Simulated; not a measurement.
# KBrO3, r2SCAN: a self-consistent calculation at fixed positions

Program: an electronic-structure code (development build), plane waves with its own PAW datasets. The cell is strained, with displaced atoms. It was generated, and needn't be a real material.

## Input

Lengths are in Å, energies in eV and positions fractional. Keys for the starting density, mixing and convergence are left out.

```yaml
crystal:
  lattice:
    - [2.943483, 1.649248, 2.634704]
    - [-3.005216, 1.653493, 2.700186]
    - [-0.027191, -3.478491, 2.77952]
  atoms:
    - { symbol: K, position: [0.988969, 0.959845, 0.012791] }
    - { symbol: Br, position: [0.478326, 0.471833, 0.471339] }
    - { symbol: O, position: [0.535166, 0.067232, 0.545577] }
    - { symbol: O, position: [0.556508, 0.547282, 0.116154] }
    - { symbol: O, position: [0.132581, 0.532194, 0.533165] }
kpoints:
  mp_grid: { grid: [4, 4, 4], shift: [0.0, 0.0, 0.0] }
magnetization:
  spin_polarized: false
scf:
  occupations: { method: fermi_dirac }
  lower_state_search: "off"
hamiltonian:
  pseudopotentials: { kind: paw }
  xc: r2scan
basis:
  ecutwfc: 500
```

## Result

- Free energy: -6035.7309 eV per cell, -1207.1462 eV per atom (its zero depends on the PAW datasets)
- Energy extrapolated to zero smearing: -6035.7309 eV per cell
- Valence electrons: 34
- k-points at the start of the run: 36
- Spin: not polarised

Electrons near each atom are the smooth valence density's integral over a sphere (radii in Å: K 1.40, Br 1.40, O 0.95). The spheres may overlap, only waves up to 11 Å⁻¹ are summed, and the values aren't ionic charges.

| Atom | Electrons |
|---|---|
| K 1 | 7.82 |
| Br 2 | 8.93 |
| O 3 | 5.66 |
| O 4 | 5.85 |
| O 5 | 5.98 |

Long-wave Fourier components of the smooth valence density, as the integral over the cell of the density times exp(-iG·r), in electrons:

| h k l | d, Å | Re | Im |
|---|---|---|---|
| 0 0 1 | 4.420 | -3.91 | -2.14 |
| 0 1 0 | 4.341 | -3.05 | 1.39 |
| 1 0 0 | 4.263 | -4.12 | -0.90 |
| 0 1 1 | 3.248 | 6.30 | 7.08 |
| 1 0 1 | 3.189 | 7.48 | 6.57 |
| 1 1 0 | 3.114 | 5.11 | 6.31 |
| 1 -1 0 | 2.974 | 3.78 | 0.42 |
| 0 1 -1 | 2.966 | 3.07 | 0.41 |
| 1 0 -1 | 2.960 | 3.97 | 1.89 |
| 1 1 1 | 2.702 | 7.25 | -11.1 |
| 1 -1 -1 | 2.479 | 12.4 | 2.53 |
| 1 -1 1 | 2.456 | 11.4 | -7.11 |
| 1 1 -1 | 2.414 | 12.0 | -2.42 |
| 0 0 2 | 2.210 | 10.9 | -7.01 |

This state isn't known to be the ground state.
